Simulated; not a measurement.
# Ga2SiMn2Dy3, r2SCAN +U: a self-consistent calculation at fixed positions

Program: an electronic-structure code (development build), plane waves with its own PAW datasets. The cell is a crystal's, with a point defect. It was generated, and needn't be a real material.

## Input

Lengths are in Å, energies in eV and positions fractional. Keys for the starting density, mixing and convergence are left out.

```yaml
crystal:
  lattice:
    - [7.182357, 0.181534, 0.035649]
    - [-3.433966, 5.783686, 0.032694]
    - [0.021764, 0.035613, 4.298916]
  atoms:
    - { symbol: Ga, position: [0.347413, 0.666815, 0.017304] }
    - { symbol: Ga, position: [0.654026, 0.326276, 0.002141] }
    - { symbol: Si, position: [0.997232, 0.011765, 0.529477] }
    - { symbol: Mn, position: [0.263843, 0.016077, 0.00279] }
    - { symbol: Mn, position: [0.99032, 0.228218, 0.015944] }
    - { symbol: Dy, position: [0.561323, 0.971545, 0.521695] }
    - { symbol: Dy, position: [0.467818, 0.45605, 0.550943] }
    - { symbol: Dy, position: [0.976979, 0.552259, 0.494049] }
kpoints:
  mp_grid: { grid: [3, 3, 4], shift: [0.0, 0.0, 0.5] }
magnetization:
  spin_polarized: false
scf:
  occupations: { method: gaussian, width: 0.0955 }
hamiltonian:
  pseudopotentials: { kind: paw }
  xc: r2scan
  hubbard:
    projectors: all-electron-ortho-atomic
    sites:
      - { species: Dy, l: f, u_eff: 7.22 }
      - { species: Mn, l: d, u_eff: 5.68 }
basis:
  ecutwfc: 500
```

## Result

- Free energy: -47853.2913 eV per cell, -5981.6614 eV per atom (its zero depends on the PAW datasets)
- Energy extrapolated to zero smearing: -47853.2703 eV per cell
- Valence electrons: 120
- k-points at the start of the run: 18
- Spin: not polarised

Electrons near each atom are the smooth valence density's integral over a sphere (radii in Å: Ga 1.40, Si 1.40, Mn 1.40, Dy 1.40). The spheres may overlap, only waves up to 11 Å⁻¹ are summed, and the values aren't ionic charges.

| Atom | Electrons |
|---|---|
| Ga 1 | 12.15 |
| Ga 2 | 12.21 |
| Si 3 | 3.16 |
| Mn 4 | 14.17 |
| Mn 5 | 14.16 |
| Dy 6 | 18.04 |
| Dy 7 | 18.05 |
| Dy 8 | 17.98 |

Eigenvalues of the Hubbard occupation matrices (for one spin):

- Mn 4 3d: 0.03 0.04 0.91 0.93 0.94
- Mn 5 3d: 0.04 0.05 0.90 0.93 0.94
- Dy 6 4f: 0.00 0.00 0.94 0.98 0.99 0.99 1.00
- Dy 7 4f: 0.00 0.00 0.97 0.98 0.99 0.99 1.00
- Dy 8 4f: 0.00 0.00 0.96 0.98 0.99 0.99 1.00

Long-wave Fourier components of the smooth valence density, as its integral over the cell times exp(-iG·r), in electrons:

| h k l | d, Å | Re | Im |
|---|---|---|---|
| 1 0 0 | 6.268 | -14.2 | -6.98 |
| 1 -1 0 | 5.985 | -19.1 | 0.66 |
| 0 1 0 | 5.868 | -9.06 | -11.2 |
| 0 0 1 | 4.298 | -1.93 | 4.12 |
| 2 -1 0 | 3.587 | -7.28 | -9.73 |
| 1 0 1 | 3.573 | 8.88 | -22.0 |
| 1 0 -1 | 3.517 | 10.1 | -8.30 |
| 1 1 0 | 3.512 | 6.13 | -10.1 |
| 0 1 1 | 3.495 | 14.9 | -17.1 |
| 1 -1 -1 | 3.492 | 0.81 | -4.07 |
| 1 -1 1 | 3.490 | 2.49 | 3.87 |
| 0 1 -1 | 3.441 | 13.4 | -14.3 |
| 1 -2 0 | 3.362 | -2.27 | 14.3 |
| 2 0 0 | 3.134 | 28.9 | 3.16 |

A later search on this cell and these settings reached a lower state, so the state above isn't the ground state.
